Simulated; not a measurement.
# Si2LuPt2, a composed functional: a self-consistent calculation at fixed positions

Program: an electronic-structure code (development build), plane waves with its own PAW datasets. The cell is a slab in vacuum. It was generated, and needn't be a real material.

## Input

Lengths are in Å, energies in eV and positions fractional. Keys for the starting density, mixing and convergence are left out.

```yaml
crystal:
  lattice:
    - [5.539, 0.0, 0.0]
    - [-1.682743, 3.782497, 0.0]
    - [0.0, 0.0, 19.95072552]
  atoms:
    - { symbol: Si, position: [0.2844, 0.639474, 0.46153618] }
    - { symbol: Si, position: [0.884757, 0.419337, 0.51421454] }
    - { symbol: Lu, position: [0.25468, 0.118742, 0.57395033] }
    - { symbol: Pt, position: [0.556225, 0.197703, 0.42604967] }
    - { symbol: Pt, position: [0.703355, 0.841419, 0.51342437] }
kpoints:
  mp_grid: { grid: [4, 5, 1], shift: [0.0, 0.5, 0.0] }
magnetization:
  spin_polarized: false
scf:
  occupations: { method: fermi_dirac }
  lower_state_search: "off"
hamiltonian:
  pseudopotentials: { kind: paw }
  xc: { exchange: r2scan, correlation: pbe }
efield:
  axis: 3
  dipole_correction: true
  amplitude: 0.253
basis:
  ecutwfc: 500
```

## Result

- Free energy: -41088.0367 eV per cell, -8217.6073 eV per atom (its zero depends on the PAW datasets)
- Energy extrapolated to zero smearing: -41087.9795 eV per cell
- Valence electrons: 69
- k-points at the start of the run: 11
- Spin: not polarised

Electrons near each atom are the smooth valence density's integral over a sphere (radii in Å: Si 1.40, Lu 1.40, Pt 1.40). The spheres may overlap, only waves up to 11 Å⁻¹ are summed, and the values aren't ionic charges.

| Atom | Electrons |
|---|---|
| Si 1 | 3.67 |
| Si 2 | 4.12 |
| Lu 3 | 22.65 |
| Pt 4 | 17.03 |
| Pt 5 | 17.38 |

Long-wave Fourier components of the smooth valence density, as its integral over the cell times exp(-iG·r), in electrons:

| h k l | d, Å | Re | Im |
|---|---|---|---|
| 0 0 1 | 19.951 | -63.4 | 3.91 |
| 0 0 2 | 9.975 | 48.2 | -7.16 |
| 0 0 3 | 6.650 | -27.9 | 9.27 |
| 1 0 0 | 5.061 | -17.5 | -2.41 |
| 0 0 4 | 4.988 | 7.75 | -10.0 |
| 1 0 1 | 4.905 | 25.4 | 6.60 |
| 1 0 -1 | 4.905 | 6.18 | -5.04 |
| 1 0 2 | 4.513 | -27.7 | -6.42 |
| 1 0 -2 | 4.513 | 5.38 | 13.6 |
| 1 0 3 | 4.027 | 24.0 | 2.06 |
| 1 0 -3 | 4.027 | -14.0 | -21.0 |
| 0 0 5 | 3.990 | 7.93 | 9.30 |
| 1 -1 0 | 3.879 | 9.97 | -13.4 |
| 1 -1 1 | 3.807 | -8.09 | 21.0 |

This state isn't known to be the ground state.
